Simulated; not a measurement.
# Re, PBE: a self-consistent calculation at fixed positions

Program: an electronic-structure code (development build), plane waves with its own PAW datasets. The cell is a known structure type with other elements put in, then strained and with its atoms displaced. It was generated, and needn't be a real material.

## Input

Lengths are in Å, energies in eV and positions fractional. Keys for the starting density, mixing and convergence are left out.

```yaml
crystal:
  lattice:
    - [-0.009776, 1.894336, 1.889821]
    - [1.890492, -0.002882, 1.882927]
    - [1.89849, 1.895441, -0.01088]
  atoms:
    - { symbol: Re, position: [0.01973, 0.949861, 0.120456] }
kpoints:
  mp_grid: { grid: [8, 8, 8], shift: [0.0, 0.0, 0.0] }
magnetization:
  spin_polarized: false
scf:
  occupations: { method: gaussian, width: 0.2348 }
  lower_state_search: "off"
hamiltonian:
  pseudopotentials: { kind: paw }
  xc: pbe
basis:
  ecutwfc: 420
```

## Result

- Free energy: -10867.8342 eV per cell, -10867.8342 eV per atom (its zero depends on the PAW datasets)
- Energy extrapolated to zero smearing: -10867.8234 eV per cell
- Valence electrons: 15
- k-points at the start of the run: 260
- Spin: not polarised

Electrons near each atom are the smooth valence density's integral over a sphere (radii in Å: Re 1.40). The spheres may overlap, only waves up to 11 Å⁻¹ are summed, and the values aren't ionic charges.

| Atom | Electrons |
|---|---|
| Re 1 | 14.26 |

Long-wave Fourier components of the smooth valence density, as its integral over the cell times exp(-iG·r), in electrons:

| h k l | d, Å | Re | Im |
|---|---|---|---|
| 0 0 1 | 2.197 | 3.90 | -3.68 |
| 1 0 0 | 2.195 | 5.31 | -0.66 |
| 0 1 0 | 2.184 | 5.04 | 1.64 |
| 1 1 1 | 2.180 | 4.46 | -2.83 |
| 0 1 1 | 1.899 | 3.67 | -1.74 |
| 1 0 1 | 1.896 | 2.58 | -3.12 |
| 1 1 0 | 1.892 | 3.95 | 0.76 |
| 1 0 -1 | 1.347 | 1.30 | 0.96 |
| 1 -1 0 | 1.343 | 1.44 | -0.68 |
| 1 1 2 | 1.341 | 0.39 | -1.54 |
| 0 1 -1 | 1.341 | 0.76 | 1.40 |
| 2 1 1 | 1.338 | 1.22 | -1.00 |
| 1 2 1 | 1.334 | 1.51 | -0.39 |
| 1 -1 -1 | 1.148 | 0.68 | 0.22 |

This state isn't known to be the ground state.
